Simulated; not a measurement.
# Lu2Ag6P5, r2SCAN: a self-consistent calculation at fixed positions

Program: an electronic-structure code (development build), plane waves with its own PAW datasets. The cell is a known structure type with other elements put in, then strained and with its atoms displaced. It was generated, and needn't be a real material.

## Input

Lengths are in Å, energies in eV and positions fractional. Keys for the starting density, mixing and convergence are left out.

```yaml
crystal:
  lattice:
    - [-0.016304, 4.287689, -0.042804]
    - [4.098208, -0.016304, 0.036417]
    - [1.930957, 2.264978, -12.635134]
  atoms:
    - { symbol: Lu, position: [0.380725, 0.321507, 0.300979] }
    - { symbol: Lu, position: [0.699441, 0.638241, 0.704155] }
    - { symbol: Ag, position: [0.02747, 0.552496, 0.896539] }
    - { symbol: Ag, position: [0.530692, 0.062724, 0.899605] }
    - { symbol: Ag, position: [0.967, 0.469157, 0.108907] }
    - { symbol: Ag, position: [0.407508, 0.920579, 0.117641] }
    - { symbol: Ag, position: [0.758316, 0.181909, 0.515448] }
    - { symbol: Ag, position: [0.213392, 0.721187, 0.506497] }
    - { symbol: P, position: [0.528617, 0.577158, 0.989495] }
    - { symbol: P, position: [0.083259, 0.085699, 0.788313] }
    - { symbol: P, position: [0.894281, 0.914654, 0.199338] }
    - { symbol: P, position: [0.199516, 0.159123, 0.601356] }
    - { symbol: P, position: [0.79809, 0.799462, 0.397911] }
kpoints:
  mp_grid: { grid: [4, 5, 2], shift: [0.0, 0.0, 0.0] }
magnetization:
  spin_polarized: false
scf:
  occupations: { method: cold, width: 0.0144 }
  lower_state_search: "off"
hamiltonian:
  pseudopotentials: { kind: paw }
  xc: r2scan
basis:
  ecutwfc: 500
```

## Result

- Free energy: -78905.5999 eV per cell, -6069.6615 eV per atom (its zero depends on the PAW datasets)
- Energy extrapolated to zero smearing: -78905.5998 eV per cell
- Valence electrons: 189
- k-points at the start of the run: 22
- Spin: not polarised

Electrons near each atom are the smooth valence density's integral over a sphere (radii in Å: Lu 1.40, Ag 1.40, P 1.39). The spheres may overlap, only waves up to 11 Å⁻¹ are summed, and the values aren't ionic charges.

| Atom | Electrons |
|---|---|
| Lu 1 | 22.69 |
| Lu 2 | 22.76 |
| Ag 3 | 18.51 |
| Ag 4 | 18.56 |
| Ag 5 | 18.49 |
| Ag 6 | 18.56 |
| Ag 7 | 18.51 |
| Ag 8 | 18.50 |
| P 9 | 5.31 |
| P 10 | 4.80 |
| P 11 | 5.04 |
| P 12 | 5.00 |
| P 13 | 4.73 |

Long-wave Fourier components of the smooth valence density, as its integral over the cell times exp(-iG·r), in electrons:

| h k l | d, Å | Re | Im |
|---|---|---|---|
| 0 0 1 | 12.629 | 5.99 | 1.13 |
| 0 0 2 | 6.314 | 11.4 | -4.53 |
| 1 0 1 | 4.241 | -28.3 | 3.56 |
| 1 0 0 | 4.213 | -10.6 | 1.89 |
| 0 0 3 | 4.210 | -24.1 | 7.74 |
| 0 1 0 | 4.056 | -14.8 | 3.51 |
| 0 1 1 | 4.034 | -23.4 | 0.28 |
| 1 0 2 | 3.852 | 26.6 | -12.2 |
| 1 0 -1 | 3.789 | 29.8 | -11.5 |
| 0 1 -1 | 3.710 | 19.2 | 6.61 |
| 0 1 2 | 3.659 | 31.8 | 4.27 |
| 1 0 3 | 3.301 | -8.78 | -0.74 |
| 1 0 -2 | 3.237 | 4.79 | 3.02 |
| 0 1 -2 | 3.210 | -4.29 | 2.82 |

This state isn't known to be the ground state.
